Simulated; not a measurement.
# CdPtC6N6, a composed functional: a self-consistent calculation at fixed positions

Program: an electronic-structure code (development build), plane waves with its own PAW datasets. The cell is strained, with displaced atoms. It was generated, and needn't be a real material.

## Input

Lengths are in Å, energies in eV and positions fractional. Keys for the starting density, mixing and convergence are left out.

```yaml
crystal:
  lattice:
    - [-0.04225094, 5.52646074, 5.45734034]
    - [5.50846716, -0.05388048, 5.46896988]
    - [5.50224859, 5.53187171, -0.04766191]
  atoms:
    - { symbol: Cd, position: [0.49763139, 0.50656874, 0.4947531] }
    - { symbol: Pt, position: [0.00464538, 0.99454171, 0.00641841] }
    - { symbol: C, position: [0.18729776, 0.18681614, 0.81112023] }
    - { symbol: C, position: [0.8139822, 0.80930629, 0.18050239] }
    - { symbol: C, position: [0.81610103, 0.18852329, 0.18070237] }
    - { symbol: C, position: [0.18404293, 0.81741556, 0.81600076] }
    - { symbol: C, position: [0.17603525, 0.82716105, 0.18694851] }
    - { symbol: C, position: [0.81403241, 0.18424085, 0.81132034] }
    - { symbol: "N", position: [0.28808011, 0.28329126, 0.71126542] }
    - { symbol: "N", position: [0.71594703, 0.71049001, 0.28929569] }
    - { symbol: "N", position: [0.71822327, 0.28989432, 0.27705851] }
    - { symbol: "N", position: [0.29158531, 0.71868307, 0.70803001] }
    - { symbol: "N", position: [0.28599837, 0.71691295, 0.28281116] }
    - { symbol: "N", position: [0.71091383, 0.3018364, 0.71704098] }
kpoints:
  mp_grid: { grid: [3, 3, 3], shift: [0.5, 0.0, 0.5] }
magnetization:
  spin_polarized: false
scf:
  occupations: { method: fermi_dirac }
  lower_state_search: "off"
hamiltonian:
  pseudopotentials: { kind: paw }
  xc: { exchange: r2scan, correlation: pbe }
basis:
  ecutwfc: 500
```

## Result

- Free energy: -24616.3527 eV per cell, -1758.3109 eV per atom (its zero depends on the PAW datasets)
- Energy extrapolated to zero smearing: -24616.3527 eV per cell
- Valence electrons: 92
- k-points at the start of the run: 14
- Spin: not polarised

Electrons near each atom are the smooth valence density's integral over a sphere (radii in Å: Cd 1.40, Pt 1.40, C 1.06, N 1.02). The spheres may overlap, only waves up to 11 Å⁻¹ are summed, and the values aren't ionic charges.

| Atom | Electrons |
|---|---|
| Cd 1 | 18.52 |
| Pt 2 | 17.63 |
| C 3 | 4.97 |
| C 4 | 4.96 |
| C 5 | 4.94 |
| C 6 | 4.73 |
| C 7 | 4.78 |
| C 8 | 4.81 |
| N 9 | 5.53 |
| N 10 | 5.54 |
| N 11 | 5.50 |
| N 12 | 5.37 |
| N 13 | 5.36 |
| N 14 | 5.45 |

Long-wave Fourier components of the smooth valence density, as its integral over the cell times exp(-iG·r), in electrons:

| h k l | d, Å | Re | Im |
|---|---|---|---|
| 0 1 0 | 6.405 | -0.45 | 1.29 |
| 0 0 1 | 6.396 | -0.07 | -1.19 |
| 1 0 0 | 6.387 | -0.17 | -0.56 |
| 1 1 1 | 6.322 | 0.18 | -0.51 |
| 1 0 1 | 5.556 | 51.1 | -0.25 |
| 0 1 1 | 5.526 | 51.0 | -0.68 |
| 1 1 0 | 5.487 | 50.8 | -1.60 |
| 1 -1 0 | 3.935 | 20.5 | -1.07 |
| 0 1 -1 | 3.925 | 20.1 | -0.45 |
| 1 0 -1 | 3.906 | 20.1 | 0.88 |
| 1 1 2 | 3.901 | 19.5 | 0.05 |
| 2 1 1 | 3.883 | 19.5 | -0.79 |
| 1 2 1 | 3.881 | 19.5 | -1.58 |
| 1 -1 1 | 3.361 | -2.23 | -2.44 |

This state isn't known to be the ground state.
